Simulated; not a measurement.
# Ru4Zr4, r2SCAN: a self-consistent calculation at fixed positions

Program: an electronic-structure code (development build), plane waves with its own PAW datasets. The cell is strained, with displaced atoms. It was generated, and needn't be a real material.

## Input

Lengths are in Å, energies in eV and positions fractional. Keys for the starting density, mixing and convergence are left out.

```yaml
crystal:
  lattice:
    - [6.553997, 3.284632, 0.05702]
    - [-0.001065, 6.571394, 0.032132]
    - [0.020477, 0.016066, 3.239241]
  atoms:
    - { symbol: Ru, position: [0.000363, 0.000738, 0.997788] }
    - { symbol: Ru, position: [0.004073, 0.495888, 0.022691] }
    - { symbol: Ru, position: [0.493568, 0.251395, 0.003969] }
    - { symbol: Ru, position: [0.496012, 0.750357, 0.014239] }
    - { symbol: Zr, position: [0.259903, 0.117914, 0.511493] }
    - { symbol: Zr, position: [0.249266, 0.615925, 0.506207] }
    - { symbol: Zr, position: [0.750904, 0.381804, 0.48268] }
    - { symbol: Zr, position: [0.753041, 0.871834, 0.506339] }
kpoints:
  mp_grid: { grid: [3, 3, 6], shift: [0.0, 0.0, 0.0] }
magnetization:
  spin_polarized: false
scf:
  occupations: { method: fermi_dirac }
  lower_state_search: "off"
hamiltonian:
  pseudopotentials: { kind: paw }
  xc: r2scan
basis:
  ecutwfc: 500
```

## Result

- Free energy: -40348.4874 eV per cell, -5043.5609 eV per atom (its zero depends on the PAW datasets)
- Energy extrapolated to zero smearing: -40348.4199 eV per cell
- Valence electrons: 112
- k-points at the start of the run: 28
- Spin: not polarised

Electrons near each atom are the smooth valence density's integral over a sphere (radii in Å: Ru 1.40, Zr 1.40). The spheres may overlap, only waves up to 11 Å⁻¹ are summed, and the values aren't ionic charges.

| Atom | Electrons |
|---|---|
| Ru 1 | 15.20 |
| Ru 2 | 15.26 |
| Ru 3 | 15.25 |
| Ru 4 | 15.25 |
| Zr 5 | 10.17 |
| Zr 6 | 10.16 |
| Zr 7 | 10.12 |
| Zr 8 | 10.11 |

Long-wave Fourier components of the smooth valence density, as the integral over the cell of the density times exp(-iG·r), in electrons:

| h k l | d, Å | Re | Im |
|---|---|---|---|
| 1 0 0 | 6.554 | -0.31 | -1.33 |
| 0 1 0 | 5.875 | -0.59 | -0.08 |
| 1 1 0 | 5.873 | -1.02 | 0.10 |
| 1 -1 0 | 3.639 | 0.36 | -0.02 |
| 2 1 0 | 3.638 | 1.21 | 0.76 |
| 1 2 0 | 3.286 | 15.9 | 0.12 |
| 2 0 0 | 3.277 | 15.8 | 1.88 |
| 0 0 1 | 3.239 | 15.6 | -2.26 |
| 0 2 0 | 2.938 | 1.41 | 0.63 |
| 2 2 0 | 2.937 | -1.03 | -1.17 |
| 1 0 1 | 2.918 | 1.09 | -1.01 |
| 1 0 -1 | 2.889 | -0.82 | -0.69 |
| 1 1 1 | 2.854 | -0.56 | 0.56 |
| 0 1 1 | 2.840 | 0.43 | 1.65 |

This state isn't known to be the ground state.
